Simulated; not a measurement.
# HoS2Pt2, r2SCAN: a self-consistent calculation at fixed positions

Program: an electronic-structure code (development build), plane waves with its own PAW datasets. The cell is a known structure type with other elements put in, then strained and with its atoms displaced. It was generated, and needn't be a real material.

## Input

Lengths are in Å, energies in eV and positions fractional. Keys for the starting density, mixing and convergence are left out.

```yaml
crystal:
  lattice:
    - [0.008296, 4.220423, -0.027927]
    - [4.244766, 0.008296, -0.020671]
    - [2.151032, 2.14746, -5.058838]
  atoms:
    - { symbol: Ho, position: [0.968854, 0.962122, 0.026921] }
    - { symbol: S, position: [0.367892, 0.408084, 0.267169] }
    - { symbol: S, position: [0.576138, 0.580772, 0.819953] }
    - { symbol: Pt, position: [0.774053, 0.298344, 0.472755] }
    - { symbol: Pt, position: [0.277773, 0.797748, 0.441853] }
kpoints:
  mp_grid: { grid: [5, 5, 4], shift: [0.5, 0.0, 0.0] }
magnetization:
  spin_polarized: false
scf:
  occupations: { method: fermi_dirac }
  lower_state_search: standard
hamiltonian:
  pseudopotentials: { kind: paw }
  xc: r2scan
basis:
  ecutwfc: 500
```

## Result

- Free energy: -38215.4276 eV per cell, -7643.0855 eV per atom (its zero depends on the PAW datasets)
- Energy extrapolated to zero smearing: -38215.2022 eV per cell
- Valence electrons: 69
- k-points at the start of the run: 51
- Spin: not polarised

Electrons near each atom are the smooth valence density's integral over a sphere (radii in Å: Ho 1.40, S 1.32, Pt 1.40). The spheres may overlap, only waves up to 11 Å⁻¹ are summed, and the values aren't ionic charges.

| Atom | Electrons |
|---|---|
| Ho 1 | 18.88 |
| S 2 | 5.96 |
| S 3 | 5.37 |
| Pt 4 | 17.17 |
| Pt 5 | 17.24 |

Long-wave Fourier components of the smooth valence density, as its integral over the cell times exp(-iG·r), in electrons:

| h k l | d, Å | Re | Im |
|---|---|---|---|
| 0 0 1 | 5.034 | -10.0 | -11.2 |
| 0 1 1 | 3.925 | 13.8 | 2.01 |
| 1 0 1 | 3.910 | 8.18 | 0.59 |
| 0 1 0 | 3.898 | 9.03 | 3.63 |
| 1 0 0 | 3.874 | 9.42 | 2.22 |
| 1 1 1 | 2.998 | -3.23 | 7.52 |
| 1 -1 0 | 2.987 | -3.01 | -2.87 |
| 0 1 2 | 2.645 | 10.8 | -3.49 |
| 1 0 2 | 2.644 | 17.4 | -1.34 |
| 0 1 -1 | 2.620 | 11.0 | 6.31 |
| 1 0 -1 | 2.610 | 14.8 | 4.28 |
| 1 1 2 | 2.595 | 30.4 | 2.66 |
| 1 -1 1 | 2.572 | 29.8 | 4.70 |
| 1 -1 -1 | 2.566 | 30.5 | -0.88 |

This state isn't known to be the ground state.
